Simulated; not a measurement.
# Nd4Bi4, a composed functional: a self-consistent calculation at fixed positions

Program: an electronic-structure code (development build), plane waves with its own PAW datasets. The cell is strained, with displaced atoms. It was generated, and needn't be a real material.

## Input

Lengths are in Å, energies in eV and positions fractional. Keys for the starting density, mixing and convergence are left out.

```yaml
crystal:
  lattice:
    - [-3.141635, 6.268689, 3.385346]
    - [2.883186, -3.20566, 6.654873]
    - [3.151194, 3.206033, -0.133818]
  atoms:
    - { symbol: Nd, position: [0.002241, 0.02916, 0.029404] }
    - { symbol: Nd, position: [0.041939, 0.518318, 0.453718] }
    - { symbol: Nd, position: [0.439213, 0.743465, 0.778667] }
    - { symbol: Nd, position: [0.477131, 0.282609, 0.239206] }
    - { symbol: Bi, position: [0.282189, 0.39832, 0.899775] }
    - { symbol: Bi, position: [0.269232, 0.89431, 0.383534] }
    - { symbol: Bi, position: [0.684094, 0.107376, 0.605885] }
    - { symbol: Bi, position: [0.749205, 0.680241, 0.152267] }
kpoints:
  mp_grid: { grid: [3, 3, 4], shift: [0.5, 0.5, 0.5] }
magnetization:
  spin_polarized: false
scf:
  occupations: { method: fermi_dirac }
  lower_state_search: "off"
hamiltonian:
  pseudopotentials: { kind: paw }
  xc:
    exchange: { pbe: { weight: 1.0, kappa: 0.882, mu: 0.1639 } }
    correlation: pbesol
basis:
  ecutwfc: 420
```

## Result

- Free energy: -78396.3366 eV per cell, -9799.5421 eV per atom (its zero depends on the PAW datasets)
- Energy extrapolated to zero smearing: -78395.0588 eV per cell
- Valence electrons: 116
- k-points at the start of the run: 18
- Spin: not polarised

Electrons near each atom are the smooth valence density's integral over a sphere (radii in Å: Nd 1.40, Bi 1.40). The spheres may overlap, only waves up to 11 Å⁻¹ are summed, and the values aren't ionic charges.

| Atom | Electrons |
|---|---|
| Nd 1 | 11.48 |
| Nd 2 | 11.52 |
| Nd 3 | 11.66 |
| Nd 4 | 11.65 |
| Bi 5 | 13.29 |
| Bi 6 | 13.14 |
| Bi 7 | 12.99 |
| Bi 8 | 12.94 |

Long-wave Fourier components of the smooth valence density, as its integral over the cell times exp(-iG·r), in electrons:

| h k l | d, Å | Re | Im |
|---|---|---|---|
| 0 1 0 | 7.880 | 1.49 | 3.54 |
| 1 0 0 | 7.445 | -9.25 | -10.3 |
| 1 -1 0 | 5.688 | 0.79 | 3.50 |
| 1 1 0 | 5.172 | -1.06 | 9.76 |
| 0 0 1 | 4.318 | 0.99 | -7.57 |
| 1 0 1 | 4.279 | 4.06 | -7.28 |
| 0 2 0 | 3.940 | 1.00 | -0.45 |
| 1 -1 1 | 3.900 | 9.32 | -2.98 |
| 0 1 -1 | 3.835 | -7.06 | -1.34 |
| 0 1 1 | 3.740 | -2.59 | -0.17 |
| 2 0 0 | 3.723 | -5.66 | 2.59 |
| 1 1 1 | 3.634 | -2.06 | 4.68 |
| 1 -2 0 | 3.628 | -5.51 | -0.87 |
| 2 -1 0 | 3.497 | 4.24 | 3.78 |

This state isn't known to be the ground state.
